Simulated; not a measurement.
# ScGaNi2, PBE: a self-consistent calculation at fixed positions

Program: an electronic-structure code (development build), plane waves with its own PAW datasets. The cell matches entry 1523490 of the Crystallography Open Database, at 0.987 times its volume per atom.

## Input

Lengths are in Å, energies in eV and positions fractional. Keys for the starting density, mixing and convergence are left out.

```yaml
crystal:
  lattice:
    - [0.0, 2.999083, 2.999083]
    - [2.999083, 0.0, 2.999083]
    - [2.999083, 2.999083, 0.0]
  atoms:
    - { symbol: Sc, position: [0.5, 0.5, 0.5] }
    - { symbol: Ga, position: [0.0, 0.0, 0.0] }
    - { symbol: Ni, position: [0.25, 0.25, 0.25] }
    - { symbol: Ni, position: [0.75, 0.75, 0.75] }
kpoints:
  mp_grid: { grid: [5, 5, 5], shift: [0.0, 0.0, 0.0] }
magnetization:
  spin_polarized: false
scf:
  occupations: { method: fermi_dirac }
  lower_state_search: "off"
hamiltonian:
  pseudopotentials: { kind: paw }
  xc: pbe
basis:
  ecutwfc: 420
```

## Result

- Free energy: -17600.5474 eV per cell, -4400.1369 eV per atom (its zero depends on the PAW datasets)
- Energy extrapolated to zero smearing: -17600.4989 eV per cell
- Valence electrons: 60
- k-points at the start of the run: 10
- Spin: not polarised

Electrons near each atom are the smooth valence density's integral over a sphere (radii in Å: Sc 1.40, Ga 1.40, Ni 1.38). The spheres may overlap, only waves up to 11 Å⁻¹ are summed, and the values aren't ionic charges.

| Atom | Electrons |
|---|---|
| Sc 1 | 9.96 |
| Ga 2 | 12.42 |
| Ni 3 | 17.83 |
| Ni 4 | 17.83 |

Long-wave Fourier components of the smooth valence density, as its integral over the cell times exp(-iG·r), in electrons:

| h k l | d, Å | Re | Im |
|---|---|---|---|
| 0 0 1 | 3.463 | 2.67 | 0.00 |
| 0 1 0 | 3.463 | 2.67 | 0.00 |
| 1 0 0 | 3.463 | 2.67 | 0.00 |
| 1 1 1 | 3.463 | 2.67 | 0.00 |
| 0 1 1 | 2.999 | -11.8 | 0.00 |
| 1 0 1 | 2.999 | -11.8 | 0.00 |
| 1 1 0 | 2.999 | -11.8 | 0.00 |
| 0 1 -1 | 2.121 | 33.5 | 0.00 |
| 1 0 -1 | 2.121 | 33.5 | 0.00 |
| 1 1 2 | 2.121 | 33.5 | 0.00 |
| 1 2 1 | 2.121 | 33.5 | 0.00 |
| 1 -1 0 | 2.121 | 33.5 | 0.00 |
| 2 1 1 | 2.121 | 33.5 | 0.00 |
| 0 1 2 | 1.808 | 2.87 | 0.00 |

This state isn't known to be the ground state.
